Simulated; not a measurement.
# AsF4, a composed functional: a self-consistent calculation at fixed positions

Program: an electronic-structure code (development build), plane waves with its own PAW datasets. The system is an isolated atom, molecule or cluster in a periodic box.

## Input

Lengths are in Å, energies in eV and positions fractional. Keys for the starting density, mixing and convergence are left out.

```yaml
crystal:
  lattice:
    - [14.382146, 0.0, 0.0]
    - [0.0, 14.382146, 0.0]
    - [0.0, 0.0, 14.382146]
  atoms:
    - { symbol: As, position: [0.5, 0.5, 0.5] }
    - { symbol: F, position: [0.617475965, 0.5, 0.5] }
    - { symbol: F, position: [0.5, 0.617475965, 0.5] }
    - { symbol: F, position: [0.382524035, 0.5, 0.5] }
    - { symbol: F, position: [0.5, 0.382524035, 0.5] }
kpoints:
  mp_grid: { grid: [1, 1, 1], shift: [0.0, 0.0, 0.0] }
magnetization:
  spin_polarized: true
scf:
  occupations: { method: gaussian, width: 0.0398 }
hamiltonian:
  pseudopotentials: { kind: paw }
  xc: { exchange: { rpw86: 0.68, pbe: 0.32 }, correlation: pbe }
basis:
  ecutwfc: 420
```

## Result

- Free energy: -8126.2677 eV per cell, -1625.2535 eV per atom (its zero depends on the PAW datasets)
- Energy extrapolated to zero smearing: -8126.2677 eV per cell
- Valence electrons: 43
- k-points at the start of the run: 1
- Spin: collinear
- Total spin moment of the cell: about 1.0 μB

Electrons near each atom are the smooth valence density's integral over a sphere (radii in Å: As 1.40, F 0.96). The spheres may overlap, only waves up to 11 Å⁻¹ are summed, and the values aren't ionic charges. The spin moments are the program's own, from other spheres that don't overlap.

| Atom | Electrons | Spin moment, μB |
|---|---|---|
| As 1 | 16.76 | 0.11 |
| F 2 | 6.75 | 0.11 |
| F 3 | 6.75 | 0.11 |
| F 4 | 6.75 | 0.11 |
| F 5 | 6.75 | 0.11 |

Long-wave Fourier components of the smooth valence density, as its integral over the cell times exp(-iG·r), in electrons:

| h k l | d, Å | Re | Im |
|---|---|---|---|
| 0 0 1 | 14.382 | -42.3 | 0.00 |
| 0 1 0 | 14.382 | -38.6 | 0.00 |
| 1 0 0 | 14.382 | -38.6 | 0.00 |
| 0 1 1 | 10.170 | 38.0 | 0.00 |
| 0 1 -1 | 10.170 | 38.0 | 0.00 |
| 1 0 1 | 10.170 | 38.0 | 0.00 |
| 1 0 -1 | 10.170 | 38.0 | 0.00 |
| 1 1 0 | 10.170 | 34.4 | 0.00 |
| 1 -1 0 | 10.170 | 34.4 | 0.00 |
| 1 1 1 | 8.303 | -33.8 | 0.00 |
| 1 1 -1 | 8.303 | -33.8 | 0.00 |
| 1 -1 1 | 8.303 | -33.8 | 0.00 |
| 1 -1 -1 | 8.303 | -33.8 | 0.00 |
| 0 0 2 | 7.191 | 40.5 | 0.00 |

This state isn't known to be the ground state.
